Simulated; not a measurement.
# SiNi3, PBE: a self-consistent calculation at fixed positions

Program: an electronic-structure code (development build), plane waves with its own PAW datasets. The cell matches entry 1538633 of the Crystallography Open Database, at 1.011 times its volume per atom.

## Input

Lengths are in Å, energies in eV and positions fractional. Keys for the starting density, mixing and convergence are left out.

```yaml
crystal:
  lattice:
    - [3.55482006, 0.0, 0.0]
    - [0.0, 3.55482006, 0.0]
    - [0.0, 0.0, 3.55482006]
  atoms:
    - { symbol: Si, position: [0.0, 0.0, 0.0] }
    - { symbol: Ni, position: [0.0, 0.5, 0.5] }
    - { symbol: Ni, position: [0.5, 0.0, 0.5] }
    - { symbol: Ni, position: [0.5, 0.5, 0.0] }
kpoints:
  mp_grid: { grid: [5, 5, 5], shift: [0.5, 0.5, 0.5] }
magnetization:
  spin_polarized: false
scf:
  occupations: { method: fermi_dirac, width: 0.0229 }
hamiltonian:
  pseudopotentials: { kind: paw }
  xc: pbe
basis:
  ecutwfc: 420
```

## Result

- Free energy: -18156.7503 eV per cell, -4539.1876 eV per atom (its zero depends on the PAW datasets)
- Energy extrapolated to zero smearing: -18156.7487 eV per cell
- Valence electrons: 58
- k-points at the start of the run: 10
- Spin: not polarised

Electrons near each atom are the smooth valence density's integral over a sphere (radii in Å: Si 1.40, Ni 1.38). The spheres may overlap, only waves up to 11 Å⁻¹ are summed, and the values aren't ionic charges.

| Atom | Electrons |
|---|---|
| Si 1 | 3.67 |
| Ni 2 | 18.03 |
| Ni 3 | 18.03 |
| Ni 4 | 18.03 |

Long-wave Fourier components of the smooth valence density, as its integral over the cell times exp(-iG·r), in electrons:

| h k l | d, Å | Re | Im |
|---|---|---|---|
| 0 0 1 | 3.555 | -13.1 | 0.00 |
| 0 1 0 | 3.555 | -13.1 | 0.00 |
| 1 0 0 | 3.555 | -13.1 | 0.00 |
| 0 1 1 | 2.514 | -11.8 | 0.00 |
| 0 1 -1 | 2.514 | -11.8 | 0.00 |
| 1 0 1 | 2.514 | -11.8 | 0.00 |
| 1 0 -1 | 2.514 | -11.8 | 0.00 |
| 1 1 0 | 2.514 | -11.8 | 0.00 |
| 1 -1 0 | 2.514 | -11.8 | 0.00 |
| 1 1 1 | 2.052 | 32.0 | 0.00 |
| 1 1 -1 | 2.052 | 32.0 | 0.00 |
| 1 -1 1 | 2.052 | 32.0 | 0.00 |
| 1 -1 -1 | 2.052 | 32.0 | 0.00 |
| 0 0 2 | 1.777 | 28.0 | 0.00 |

This state isn't known to be the ground state.
